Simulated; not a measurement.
# Ag2Zn4Ga2S8, r2SCAN: a self-consistent calculation at fixed positions

Program: an electronic-structure code (development build), plane waves with its own PAW datasets. The cell is a known structure type with other elements put in, at an estimated volume. It was generated, and needn't be a real material.

## Input

Lengths are in Å, energies in eV and positions fractional. Keys for the starting density, mixing and convergence are left out.

```yaml
crystal:
  lattice:
    - [7.895026, 0.0, 0.0]
    - [0.0, 6.730972, 0.0]
    - [0.0, 0.0, 6.403124]
  atoms:
    - { symbol: Ag, position: [0.0, 0.33896, 0.50805] }
    - { symbol: Ag, position: [0.5, 0.66104, 0.00805] }
    - { symbol: Zn, position: [0.25226, 0.82638, 0.51089] }
    - { symbol: Zn, position: [0.24774, 0.17362, 0.01089] }
    - { symbol: Zn, position: [0.74774, 0.82638, 0.51089] }
    - { symbol: Zn, position: [0.75226, 0.17362, 0.01089] }
    - { symbol: Ga, position: [0.5, 0.32571, 0.50781] }
    - { symbol: Ga, position: [0.0, 0.67429, 0.00781] }
    - { symbol: S, position: [0.26431, 0.1725, 0.3949] }
    - { symbol: S, position: [0.23569, 0.8275, 0.8949] }
    - { symbol: S, position: [0.73569, 0.1725, 0.3949] }
    - { symbol: S, position: [0.76431, 0.8275, 0.8949] }
    - { symbol: S, position: [0.0, 0.6778, 0.3619] }
    - { symbol: S, position: [0.5, 0.3222, 0.8619] }
    - { symbol: S, position: [0.5, 0.6394, 0.3949] }
    - { symbol: S, position: [0.0, 0.3606, 0.8949] }
kpoints:
  mp_grid: { grid: [3, 3, 3], shift: [0.0, 0.5, 0.0] }
magnetization:
  spin_polarized: false
scf:
  occupations: { method: fermi_dirac }
  lower_state_search: "off"
hamiltonian:
  pseudopotentials: { kind: paw }
  xc: r2scan
basis:
  ecutwfc: 500
```

## Result

- Free energy: -43349.6758 eV per cell, -2709.3547 eV per atom (its zero depends on the PAW datasets)
- Energy extrapolated to zero smearing: -43349.6758 eV per cell
- Valence electrons: 160
- k-points at the start of the run: 8
- Spin: not polarised

Electrons near each atom are the smooth valence density's integral over a sphere (radii in Å: Ag 1.40, Zn 1.40, Ga 1.40, S 1.32). The spheres may overlap, only waves up to 11 Å⁻¹ are summed, and the values aren't ionic charges.

| Atom | Electrons |
|---|---|
| Ag 1 | 18.16 |
| Ag 2 | 18.16 |
| Zn 3 | 11.13 |
| Zn 4 | 11.13 |
| Zn 5 | 11.13 |
| Zn 6 | 11.13 |
| Ga 7 | 12.42 |
| Ga 8 | 12.42 |
| S 9 | 5.45 |
| S 10 | 5.45 |
| S 11 | 5.45 |
| S 12 | 5.45 |
| S 13 | 5.46 |
| S 14 | 5.46 |
| S 15 | 5.46 |
| S 16 | 5.46 |

Long-wave Fourier components of the smooth valence density, as its integral over the cell times exp(-iG·r), in electrons:

| h k l | d, Å | Re | Im |
|---|---|---|---|
| 0 1 0 | 6.731 | -10.5 | 0.00 |
| 1 1 0 | 5.122 | 0.00 | -5.80 |
| 1 -1 0 | 5.122 | 0.00 | 5.80 |
| 1 0 1 | 4.973 | -7.18 | 0.16 |
| 1 0 -1 | 4.973 | -7.18 | -0.16 |
| 0 1 1 | 4.639 | 0.49 | 12.2 |
| 0 1 -1 | 4.639 | -0.49 | 12.2 |
| 1 1 1 | 4.000 | 5.47 | -0.34 |
| 1 1 -1 | 4.000 | 5.47 | 0.34 |
| 1 -1 1 | 4.000 | 5.47 | -0.34 |
| 1 -1 -1 | 4.000 | 5.47 | 0.34 |
| 2 0 0 | 3.947 | 12.3 | 0.00 |
| 2 1 0 | 3.405 | -52.7 | 0.00 |
| 2 -1 0 | 3.405 | -52.7 | 0.00 |

This state isn't known to be the ground state.
